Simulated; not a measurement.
# ScInNi4, r2SCAN: a self-consistent calculation at fixed positions

Program: an electronic-structure code (development build), plane waves with its own PAW datasets. The cell is a known structure type with other elements put in, then strained and with its atoms displaced. It was generated, and needn't be a real material.

## Input

Lengths are in Å, energies in eV and positions fractional. Keys for the starting density, mixing and convergence are left out.

```yaml
crystal:
  lattice:
    - [-0.184981, 3.640505, 3.513474]
    - [3.542755, -0.073057, 3.401549]
    - [3.333073, 3.318898, 0.136626]
  atoms:
    - { symbol: Sc, position: [0.734929, 0.720786, 0.784055] }
    - { symbol: In, position: [0.961733, 0.989256, 0.967812] }
    - { symbol: Ni, position: [0.34005, 0.409549, 0.326928] }
    - { symbol: Ni, position: [0.840651, 0.341286, 0.383555] }
    - { symbol: Ni, position: [0.33918, 0.350904, 0.858096] }
    - { symbol: Ni, position: [0.374546, 0.839515, 0.391772] }
kpoints:
  mp_grid: { grid: [4, 5, 5], shift: [0.5, 0.5, 0.5] }
magnetization:
  spin_polarized: false
scf:
  occupations: { method: fermi_dirac }
  lower_state_search: "off"
hamiltonian:
  pseudopotentials: { kind: paw }
  xc: r2scan
basis:
  ecutwfc: 500
```

## Result

- Free energy: -31135.1127 eV per cell, -5189.1854 eV per atom (its zero depends on the PAW datasets)
- Energy extrapolated to zero smearing: -31135.0373 eV per cell
- Valence electrons: 96
- k-points at the start of the run: 50
- Spin: not polarised

Electrons near each atom are the smooth valence density's integral over a sphere (radii in Å: Sc 1.40, In 1.40, Ni 1.38). The spheres may overlap, only waves up to 11 Å⁻¹ are summed, and the values aren't ionic charges.

| Atom | Electrons |
|---|---|
| Sc 1 | 9.66 |
| In 2 | 11.63 |
| Ni 3 | 17.88 |
| Ni 4 | 17.86 |
| Ni 5 | 17.94 |
| Ni 6 | 17.88 |

Long-wave Fourier components of the smooth valence density, as its integral over the cell times exp(-iG·r), in electrons:

| h k l | d, Å | Re | Im |
|---|---|---|---|
| 1 0 0 | 4.245 | -10.6 | -13.9 |
| 0 1 0 | 4.064 | -14.2 | -12.2 |
| 1 1 1 | 3.967 | -18.5 | 9.80 |
| 0 0 1 | 3.759 | -9.95 | -12.0 |
| 0 1 1 | 3.514 | 3.04 | 2.88 |
| 1 0 1 | 3.493 | 1.99 | 3.50 |
| 1 1 0 | 3.382 | 5.19 | 1.28 |
| 1 -1 0 | 2.629 | 11.2 | 9.71 |
| 2 1 1 | 2.523 | 10.6 | 1.68 |
| 1 2 1 | 2.453 | 6.52 | 13.4 |
| 1 0 -1 | 2.421 | 11.3 | -2.57 |
| 1 1 2 | 2.349 | 12.8 | -6.35 |
| 0 1 -1 | 2.346 | 8.98 | -5.99 |
| 2 0 1 | 2.213 | 22.0 | -12.4 |

This state isn't known to be the ground state.
